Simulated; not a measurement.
# Re2Co2O3Se2, PBE +U: a self-consistent calculation at fixed positions

Program: an electronic-structure code (development build), plane waves with its own PAW datasets. The cell is a known structure type with other elements put in, at an estimated volume. It was generated, and needn't be a real material.

## Input

Lengths are in Å, energies in eV and positions fractional. Keys for the starting density, mixing and convergence are left out.

```yaml
crystal:
  lattice:
    - [0.0, 3.76978199, 0.0]
    - [3.76978199, 0.0, 0.0]
    - [1.88489099, 1.88489099, -8.53367569]
  atoms:
    - { symbol: Re, position: [0.68311, 0.68311, 0.63378], spin: 2.0 }
    - { symbol: Re, position: [0.31689, 0.31689, 0.36622], spin: 2.0 }
    - { symbol: Co, position: [0.0, 0.5, 0.0], spin: 3.0 }
    - { symbol: Co, position: [0.5, 0.0, 0.0], spin: 3.0 }
    - { symbol: O, position: [0.25, 0.75, 0.5], spin: 0.0 }
    - { symbol: O, position: [0.75, 0.25, 0.5], spin: 0.0 }
    - { symbol: O, position: [0.5, 0.5, 0.0], spin: 0.0 }
    - { symbol: Se, position: [0.09517, 0.09517, 0.80966], spin: 0.0 }
    - { symbol: Se, position: [0.90483, 0.90483, 0.19034], spin: 0.0 }
kpoints:
  mp_grid: { grid: [5, 5, 2], shift: [0.0, 0.0, 0.5] }
magnetization:
  spin_polarized: true
scf:
  occupations: { method: fermi_dirac }
hamiltonian:
  pseudopotentials: { kind: paw }
  xc: pbe
  hubbard:
    projectors: all-electron-ortho-atomic
    sites:
      - { species: Co, l: d, u_eff: 6.15 }
      - { species: Re, l: d, u_eff: 2.37 }
basis:
  ecutwfc: 420
```

## Result

- Free energy: -44610.8524 eV per cell, -4956.7614 eV per atom (its zero depends on the PAW datasets)
- Energy extrapolated to zero smearing: -44610.8241 eV per cell
- Valence electrons: 114
- k-points at the start of the run: 15
- Spin: collinear
- Total spin moment of the cell: about -2.0 μB

Electrons near each atom are the smooth valence density's integral over a sphere (radii in Å: Re 1.40, Co 1.39, O 0.95, Se 1.40). The spheres may overlap, only waves up to 11 Å⁻¹ are summed, and the values aren't ionic charges. The spin moments are the program's own, from other spheres that don't overlap.

| Atom | Electrons | Spin moment, μB |
|---|---|---|
| Re 1 | 13.16 | -2.31 |
| Re 2 | 13.16 | -2.31 |
| Co 3 | 17.19 | 2.28 |
| Co 4 | 17.19 | 2.28 |
| O 5 | 5.67 | 0.01 |
| O 6 | 5.67 | 0.01 |
| O 7 | 5.87 | 0.12 |
| Se 8 | 15.29 | 0.04 |
| Se 9 | 15.29 | 0.04 |

Long-wave Fourier components of the smooth valence density, as its integral over the cell times exp(-iG·r), in electrons:

| h k l | d, Å | Re | Im |
|---|---|---|---|
| 0 0 1 | 8.534 | 19.5 | 0.00 |
| 0 0 2 | 4.267 | 22.8 | 0.00 |
| 0 1 0 | 3.681 | 7.38 | 0.00 |
| 0 1 1 | 3.681 | 7.38 | 0.00 |
| 1 0 0 | 3.681 | 7.38 | 0.00 |
| 1 0 1 | 3.681 | 7.38 | 0.00 |
| 0 1 -1 | 3.143 | 6.67 | 0.00 |
| 1 0 -1 | 3.143 | 6.67 | 0.00 |
| 0 1 2 | 3.143 | 6.68 | 0.00 |
| 1 0 2 | 3.143 | 6.68 | 0.00 |
| 0 0 3 | 2.845 | 13.6 | 0.00 |
| 1 1 1 | 2.666 | 6.94 | 0.00 |
| 1 -1 0 | 2.666 | 6.93 | 0.00 |
| 1 1 0 | 2.544 | -12.9 | 0.00 |

This state isn't known to be the ground state.
